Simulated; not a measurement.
# Ga4Cl4Sn4, a composed functional: a self-consistent calculation at fixed positions

Program: an electronic-structure code (development build), plane waves with its own PAW datasets. The cell is a known structure type with other elements put in, at an estimated volume. It was generated, and needn't be a real material.

## Input

Lengths are in Å, energies in eV and positions fractional. Keys for the starting density, mixing and convergence are left out.

```yaml
crystal:
  lattice:
    - [5.613064, 0.0, 0.0]
    - [0.0, 13.875357, 0.0]
    - [0.0, 0.0, 3.915333]
  atoms:
    - { symbol: Ga, position: [0.0208, 0.3135, 0.0] }
    - { symbol: Ga, position: [0.9792, 0.6865, 0.0] }
    - { symbol: Ga, position: [0.5208, 0.1865, 0.5] }
    - { symbol: Ga, position: [0.4792, 0.8135, 0.5] }
    - { symbol: Cl, position: [0.2636, 0.428, 0.0] }
    - { symbol: Cl, position: [0.7364, 0.572, 0.0] }
    - { symbol: Cl, position: [0.7636, 0.072, 0.5] }
    - { symbol: Cl, position: [0.2364, 0.928, 0.5] }
    - { symbol: Sn, position: [0.245, 0.1563, 0.0] }
    - { symbol: Sn, position: [0.755, 0.8437, 0.0] }
    - { symbol: Sn, position: [0.745, 0.3437, 0.5] }
    - { symbol: Sn, position: [0.255, 0.6563, 0.5] }
kpoints:
  mp_grid: { grid: [3, 2, 5], shift: [0.0, 0.5, 0.5] }
magnetization:
  spin_polarized: false
scf:
  occupations: { method: fermi_dirac }
  lower_state_search: "off"
hamiltonian:
  pseudopotentials: { kind: paw }
  xc: { exchange: rpw86, correlation: lda }
basis:
  ecutwfc: 420
```

## Result

- Free energy: -44366.4637 eV per cell, -3697.2053 eV per atom (its zero depends on the PAW datasets)
- Energy extrapolated to zero smearing: -44366.3354 eV per cell
- Valence electrons: 136
- k-points at the start of the run: 6
- Spin: not polarised

Electrons near each atom are the smooth valence density's integral over a sphere (radii in Å: Ga 1.40, Cl 1.28, Sn 1.40). The spheres may overlap, only waves up to 11 Å⁻¹ are summed, and the values aren't ionic charges.

| Atom | Electrons |
|---|---|
| Ga 1 | 12.54 |
| Ga 2 | 12.54 |
| Ga 3 | 12.54 |
| Ga 4 | 12.54 |
| Cl 5 | 6.33 |
| Cl 6 | 6.33 |
| Cl 7 | 6.33 |
| Cl 8 | 6.33 |
| Sn 9 | 12.38 |
| Sn 10 | 12.38 |
| Sn 11 | 12.38 |
| Sn 12 | 12.38 |

Long-wave Fourier components of the smooth valence density, as its integral over the cell times exp(-iG·r), in electrons:

| h k l | d, Å | Re | Im |
|---|---|---|---|
| 0 2 0 | 6.938 | -37.0 | 0.00 |
| 1 1 0 | 5.203 | -14.9 | 0.00 |
| 1 -1 0 | 5.203 | -14.9 | 0.00 |
| 1 2 0 | 4.364 | -18.8 | 0.00 |
| 1 -2 0 | 4.364 | 18.8 | 0.00 |
| 0 1 1 | 3.768 | -10.8 | 0.00 |
| 0 1 -1 | 3.768 | -10.8 | 0.00 |
| 1 3 0 | 3.570 | 35.6 | 0.00 |
| 1 -3 0 | 3.570 | 35.6 | 0.00 |
| 0 4 0 | 3.469 | -30.5 | 0.00 |
| 1 0 1 | 3.211 | 37.2 | 0.00 |
| 1 0 -1 | 3.211 | 37.2 | 0.00 |
| 1 1 1 | 3.129 | -39.0 | 0.00 |
| 1 1 -1 | 3.129 | -39.0 | 0.00 |

This state isn't known to be the ground state.
